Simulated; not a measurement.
# AgNMn3, HSE06: a self-consistent calculation at fixed positions

Program: an electronic-structure code (development build), plane waves with its own PAW datasets. The cell is strained, with displaced atoms. It was generated, and needn't be a real material.

## Input

Lengths are in Å, energies in eV and positions fractional. Keys for the starting density, mixing and convergence are left out.

```yaml
crystal:
  lattice:
    - [4.126462, -0.003865, 0.012471]
    - [-0.003865, 4.101354, 0.019593]
    - [0.012471, 0.019593, 4.099164]
  atoms:
    - { symbol: Ag, position: [0.932253, 0.96576, 0.996724] }
    - { symbol: "N", position: [0.449171, 0.523101, 0.517679] }
    - { symbol: Mn, position: [0.99545, 0.485786, 0.440829], spin: 4.5 }
    - { symbol: Mn, position: [0.547209, 0.021828, 0.507963], spin: 4.5 }
    - { symbol: Mn, position: [0.514345, 0.414369, 0.922278], spin: 4.5 }
kpoints:
  mp_grid: { grid: [4, 5, 5], shift: [0, 0, 0] }
magnetization:
  spin_polarized: true
scf:
  occupations: { method: methfessel_paxton, width: 0.2502 }
hamiltonian:
  pseudopotentials: { kind: paw }
  xc: hse06
basis:
  ecutwfc: 420
```

## Result

- Free energy: -19671.0003 eV per cell, -3934.2001 eV per atom (its zero depends on the PAW datasets)
- Energy extrapolated to zero smearing: -19671.0009 eV per cell
- Valence electrons: 69
- k-points at the start of the run: 51
- Spin: collinear
- Total spin moment of the cell: about 3.7 μB

Electrons near each atom are the smooth valence density's integral over a sphere (radii in Å: Ag 1.40, N 1.02, Mn 1.40). The spheres may overlap, only waves up to 11 Å⁻¹ are summed, and the values aren't ionic charges. The spin moments are the program's own, from other spheres that don't overlap.

| Atom | Electrons | Spin moment, μB |
|---|---|---|
| Ag 1 | 18.32 | 0.00 |
| N 2 | 5.14 | -0.06 |
| Mn 3 | 14.46 | 3.51 |
| Mn 4 | 14.52 | -3.70 |
| Mn 5 | 14.93 | 3.14 |

Long-wave Fourier components of the smooth valence density, as its integral over the cell times exp(-iG·r), in electrons:

| h k l | d, Å | Re | Im |
|---|---|---|---|
| 1 0 0 | 4.126 | -1.59 | 9.98 |
| 0 1 0 | 4.101 | 0.33 | -5.12 |
| 0 0 1 | 4.099 | -1.55 | 2.68 |
| 1 0 1 | 2.917 | 5.26 | -5.35 |
| 0 1 1 | 2.913 | 9.17 | -0.30 |
| 1 -1 0 | 2.912 | 3.10 | 0.41 |
| 1 1 0 | 2.906 | 3.06 | 15.5 |
| 1 0 -1 | 2.899 | 6.15 | 12.8 |
| 0 1 -1 | 2.885 | 4.87 | -0.13 |
| 1 1 1 | 2.383 | 26.0 | 13.3 |
| 1 -1 -1 | 2.377 | 28.3 | -12.1 |
| 1 -1 1 | 2.371 | 33.0 | 1.05 |
| 1 1 -1 | 2.358 | 30.9 | -0.70 |
| 2 0 0 | 2.063 | 29.4 | 2.57 |

This state isn't known to be the ground state.
